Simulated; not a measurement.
# F8H4Se4, r2SCAN: a self-consistent calculation at fixed positions

Program: an electronic-structure code (development build), plane waves with its own PAW datasets. The cell is a known structure type with other elements put in, then strained and with its atoms displaced. It was generated, and needn't be a real material.

## Input

Lengths are in Å, energies in eV and positions fractional. Keys for the starting density, mixing and convergence are left out.

```yaml
crystal:
  lattice:
    - [5.624392, -0.075868, 0.012282]
    - [-0.100172, 7.607134, 0.003184]
    - [0.013564, 0.002664, 6.110712]
  atoms:
    - { symbol: F, position: [0.16136, 0.406313, 0.29884] }
    - { symbol: F, position: [0.832882, 0.58846, 0.764715] }
    - { symbol: F, position: [0.350025, 0.401457, 0.777709] }
    - { symbol: F, position: [0.643145, 0.591849, 0.275834] }
    - { symbol: H, position: [0.27482, 0.090003, 0.11876] }
    - { symbol: H, position: [0.767455, 0.921445, 0.631222] }
    - { symbol: H, position: [0.252867, 0.10726, 0.625599] }
    - { symbol: H, position: [0.757009, 0.916329, 0.101065] }
    - { symbol: Se, position: [0.030417, 0.193158, 0.244213] }
    - { symbol: Se, position: [0.953485, 0.790164, 0.733792] }
    - { symbol: Se, position: [0.45585, 0.203684, 0.746989] }
    - { symbol: Se, position: [0.546668, 0.80252, 0.244504] }
    - { symbol: F, position: [0.888972, 0.274195, 0.00931] }
    - { symbol: F, position: [0.126465, 0.725439, 0.529096] }
    - { symbol: F, position: [0.645751, 0.281656, 0.53504] }
    - { symbol: F, position: [0.366074, 0.732732, 0.027144] }
kpoints:
  mp_grid: { grid: [3, 3, 3], shift: [0.0, 0.0, 0.0] }
magnetization:
  spin_polarized: false
scf:
  occupations: { method: tetrahedron }
  lower_state_search: "off"
hamiltonian:
  pseudopotentials: { kind: paw }
  xc: r2scan
basis:
  ecutwfc: 500
```

## Result

- Free energy: -28438.0833 eV per cell, -1777.3802 eV per atom (its zero depends on the PAW datasets)
- Valence electrons: 124
- k-points at the start of the run: 14
- Spin: not polarised

Electrons near each atom are the smooth valence density's integral over a sphere (radii in Å: F 0.96, H 0.66, Se 1.40). The spheres may overlap, only waves up to 11 Å⁻¹ are summed, and the values aren't ionic charges.

| Atom | Electrons |
|---|---|
| F 1 | 6.70 |
| F 2 | 6.79 |
| F 3 | 6.82 |
| F 4 | 6.75 |
| H 5 | 0.55 |
| H 6 | 0.63 |
| H 7 | 0.67 |
| H 8 | 0.59 |
| Se 9 | 15.59 |
| Se 10 | 16.47 |
| Se 11 | 16.27 |
| Se 12 | 15.93 |
| F 13 | 6.73 |
| F 14 | 6.81 |
| F 15 | 6.74 |
| F 16 | 6.74 |

Long-wave Fourier components of the smooth valence density, as its integral over the cell times exp(-iG·r), in electrons:

| h k l | d, Å | Re | Im |
|---|---|---|---|
| 0 1 0 | 7.605 | -5.72 | -0.32 |
| 0 0 1 | 6.111 | -1.63 | 1.32 |
| 1 0 0 | 5.623 | 0.30 | 1.37 |
| 0 1 1 | 4.766 | 3.08 | -3.03 |
| 0 1 -1 | 4.761 | 0.39 | 1.28 |
| 1 -1 0 | 4.580 | 8.63 | 0.41 |
| 1 1 0 | 4.465 | -7.34 | -0.85 |
| 1 0 1 | 4.147 | -2.09 | -0.59 |
| 1 0 -1 | 4.129 | -1.19 | -1.09 |
| 0 2 0 | 3.803 | -51.3 | -0.11 |
| 1 -1 1 | 3.670 | 53.9 | 15.7 |
| 1 -1 -1 | 3.660 | -54.3 | 16.5 |
| 1 1 1 | 3.612 | -51.4 | -18.0 |
| 1 1 -1 | 3.598 | 51.5 | -14.9 |

This state isn't known to be the ground state.
